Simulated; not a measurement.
# Sb4Zr4Pd4, PBE: a self-consistent calculation at fixed positions

Program: an electronic-structure code (development build), plane waves with its own PAW datasets. The cell matches entry 1526315 of the Crystallography Open Database, at 0.991 times its volume per atom.

## Input

Lengths are in Å, energies in eV and positions fractional. Keys for the starting density, mixing and convergence are left out.

```yaml
crystal:
  lattice:
    - [6.792279, 0.0, 0.0]
    - [0.0, 4.275328, 0.0]
    - [0.0, 0.0, 7.844913]
  atoms:
    - { symbol: Sb, position: [0.2584, 0.25, 0.109] }
    - { symbol: Sb, position: [0.2416, 0.75, 0.609] }
    - { symbol: Sb, position: [0.7584, 0.25, 0.391] }
    - { symbol: Sb, position: [0.7416, 0.75, 0.891] }
    - { symbol: Zr, position: [0.5201, 0.25, 0.6983] }
    - { symbol: Zr, position: [0.9799, 0.75, 0.1983] }
    - { symbol: Zr, position: [0.0201, 0.25, 0.8017] }
    - { symbol: Zr, position: [0.4799, 0.75, 0.3017] }
    - { symbol: Pd, position: [0.6549, 0.25, 0.068] }
    - { symbol: Pd, position: [0.8451, 0.75, 0.568] }
    - { symbol: Pd, position: [0.1549, 0.25, 0.432] }
    - { symbol: Pd, position: [0.3451, 0.75, 0.932] }
kpoints:
  mp_grid: { grid: [3, 4, 3], shift: [0.0, 0.5, 0.5] }
magnetization:
  spin_polarized: false
scf:
  occupations: { method: fermi_dirac }
  lower_state_search: "off"
hamiltonian:
  pseudopotentials: { kind: paw }
  xc: pbe
basis:
  ecutwfc: 420
```

## Result

- Free energy: -70573.3664 eV per cell, -5881.1139 eV per atom (its zero depends on the PAW datasets)
- Energy extrapolated to zero smearing: -70573.2645 eV per cell
- Valence electrons: 180
- k-points at the start of the run: 8
- Spin: not polarised

Electrons near each atom are the smooth valence density's integral over a sphere (radii in Å: Sb 1.40, Zr 1.40, Pd 1.40). The spheres may overlap, only waves up to 11 Å⁻¹ are summed, and the values aren't ionic charges.

| Atom | Electrons |
|---|---|
| Sb 1 | 13.47 |
| Sb 2 | 13.47 |
| Sb 3 | 13.47 |
| Sb 4 | 13.47 |
| Zr 5 | 10.02 |
| Zr 6 | 10.02 |
| Zr 7 | 10.02 |
| Zr 8 | 10.02 |
| Pd 9 | 17.55 |
| Pd 10 | 17.55 |
| Pd 11 | 17.55 |
| Pd 12 | 17.55 |

Long-wave Fourier components of the smooth valence density, as its integral over the cell times exp(-iG·r), in electrons:

| h k l | d, Å | Re | Im |
|---|---|---|---|
| 1 0 1 | 5.135 | -21.8 | 0.00 |
| 1 0 -1 | 5.135 | -21.8 | 0.00 |
| 0 0 2 | 3.922 | 20.4 | 0.00 |
| 0 1 1 | 3.754 | -20.8 | 0.00 |
| 0 1 -1 | 3.754 | 20.8 | 0.00 |
| 1 0 2 | 3.397 | -4.35 | 0.00 |
| 1 0 -2 | 3.397 | 4.35 | 0.00 |
| 2 0 0 | 3.396 | -31.6 | 0.00 |
| 1 1 1 | 3.286 | 6.97 | 0.00 |
| 1 1 -1 | 3.286 | 6.97 | 0.00 |
| 1 -1 1 | 3.286 | -6.97 | 0.00 |
| 1 -1 -1 | 3.286 | -6.97 | 0.00 |
| 2 0 1 | 3.117 | -10.3 | 0.00 |
| 2 0 -1 | 3.117 | 10.3 | 0.00 |

This state isn't known to be the ground state.
